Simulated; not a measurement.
# Pb4, PBE: a self-consistent calculation at fixed positions

Program: an electronic-structure code (development build), plane waves with its own PAW datasets. The cell is strained, with displaced atoms. It was generated, and needn't be a real material.

## Input

Lengths are in Å, energies in eV and positions fractional. Keys for the starting density, mixing and convergence are left out.

```yaml
crystal:
  lattice:
    - [-2.390164, 2.469333, 4.909607]
    - [2.544634, -2.549934, 5.027142]
    - [2.426785, 2.469019, 0.018468]
  atoms:
    - { symbol: Pb, position: [0.05608, 0.004782, 0.996353] }
    - { symbol: Pb, position: [0.980469, 0.572739, 0.514944] }
    - { symbol: Pb, position: [0.497653, 0.051983, 0.707736] }
    - { symbol: Pb, position: [0.445968, 0.421136, 0.048113] }
kpoints:
  mp_grid: { grid: [3, 3, 5], shift: [0.5, 0.5, 0.5] }
magnetization:
  spin_polarized: false
scf:
  occupations: { method: gaussian, width: 0.0319 }
  lower_state_search: "off"
hamiltonian:
  pseudopotentials: { kind: paw }
  xc: pbe
basis:
  ecutwfc: 420
```

## Result

- Free energy: -47623.4129 eV per cell, -11905.8532 eV per atom (its zero depends on the PAW datasets)
- Energy extrapolated to zero smearing: -47623.4123 eV per cell
- Valence electrons: 56
- k-points at the start of the run: 23
- Spin: not polarised

Electrons near each atom are the smooth valence density's integral over a sphere (radii in Å: Pb 1.40). The spheres may overlap, only waves up to 11 Å⁻¹ are summed, and the values aren't ionic charges.

| Atom | Electrons |
|---|---|
| Pb 1 | 12.01 |
| Pb 2 | 12.00 |
| Pb 3 | 12.23 |
| Pb 4 | 12.22 |

Long-wave Fourier components of the smooth valence density, as its integral over the cell times exp(-iG·r), in electrons:

| h k l | d, Å | Re | Im |
|---|---|---|---|
| 0 1 0 | 5.834 | 1.95 | -4.41 |
| 1 0 0 | 5.652 | -0.17 | -6.49 |
| 1 1 0 | 4.966 | -3.21 | 10.8 |
| 1 -1 0 | 3.517 | 1.37 | -11.7 |
| 0 0 1 | 3.461 | 5.96 | 6.71 |
| 1 2 0 | 3.035 | 4.37 | -11.2 |
| 0 1 -1 | 2.987 | 4.95 | -14.6 |
| 1 0 1 | 2.979 | -5.77 | -10.0 |
| 0 1 1 | 2.966 | 6.84 | 2.04 |
| 2 1 0 | 2.958 | 2.46 | -12.3 |
| 1 0 -1 | 2.925 | -4.36 | -1.52 |
| 0 2 0 | 2.917 | 21.4 | -4.53 |
| 1 1 1 | 2.854 | 18.8 | -8.89 |
| 2 0 0 | 2.826 | 24.5 | 1.78 |

This state isn't known to be the ground state.
